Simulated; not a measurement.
# Lu2Si2Al, a composed functional: a self-consistent calculation at fixed positions

Program: an electronic-structure code (development build), plane waves with its own PAW datasets. The cell matches entry 1526754 of the Crystallography Open Database, at 1.037 times its volume per atom.

## Input

Lengths are in Å, energies in eV and positions fractional. Keys for the starting density, mixing and convergence are left out.

```yaml
crystal:
  lattice:
    - [0.0, 0.0, 4.050201]
    - [4.259747, -2.865813, 2.025101]
    - [4.259747, 2.865813, -2.025101]
  atoms:
    - { symbol: Lu, position: [0.5, 0.71113, 0.71113] }
    - { symbol: Lu, position: [0.5, 0.28887, 0.28887] }
    - { symbol: Si, position: [0.7893, 0.7107, 0.2893] }
    - { symbol: Si, position: [0.2107, 0.2893, 0.7107] }
    - { symbol: Al, position: [0.0, 0.0, 0.0] }
kpoints:
  mp_grid: { grid: [5, 4, 4], shift: [0.0, 0.5, 0.5] }
magnetization:
  spin_polarized: false
scf:
  occupations: { method: fermi_dirac }
  lower_state_search: "off"
hamiltonian:
  pseudopotentials: { kind: paw }
  xc: { exchange: { rpbe: 0.76, b88: 0.24 }, correlation: vwn5 }
basis:
  ecutwfc: 420
```

## Result

- Free energy: -31530.0578 eV per cell, -6306.0116 eV per atom (its zero depends on the PAW datasets)
- Energy extrapolated to zero smearing: -31530.0169 eV per cell
- Valence electrons: 61
- k-points at the start of the run: 26
- Spin: not polarised

Electrons near each atom are the smooth valence density's integral over a sphere (radii in Å: Lu 1.40, Si 1.40, Al 1.40). The spheres may overlap, only waves up to 11 Å⁻¹ are summed, and the values aren't ionic charges.

| Atom | Electrons |
|---|---|
| Lu 1 | 22.91 |
| Lu 2 | 22.91 |
| Si 3 | 3.55 |
| Si 4 | 3.55 |
| Al 5 | 2.15 |

Long-wave Fourier components of the smooth valence density, as its integral over the cell times exp(-iG·r), in electrons:

| h k l | d, Å | Re | Im |
|---|---|---|---|
| 0 0 1 | 4.756 | -9.79 | 0.00 |
| 0 1 0 | 4.756 | -9.79 | 0.00 |
| 0 1 1 | 4.260 | -30.1 | 0.00 |
| 1 0 -1 | 3.658 | 6.66 | 0.00 |
| 1 1 0 | 3.658 | 6.66 | 0.00 |
| 1 0 0 | 3.308 | -34.8 | 0.00 |
| 1 1 -1 | 3.308 | -34.8 | 0.00 |
| 0 1 -1 | 2.866 | 32.0 | 0.00 |
| 1 1 1 | 2.613 | 28.3 | 0.00 |
| 1 -1 -1 | 2.613 | 28.3 | 0.00 |
| 1 0 -2 | 2.613 | 28.3 | 0.00 |
| 1 2 0 | 2.613 | 28.3 | 0.00 |
| 0 1 2 | 2.545 | 20.4 | 0.00 |
| 0 2 1 | 2.545 | 20.4 | 0.00 |

This state isn't known to be the ground state.
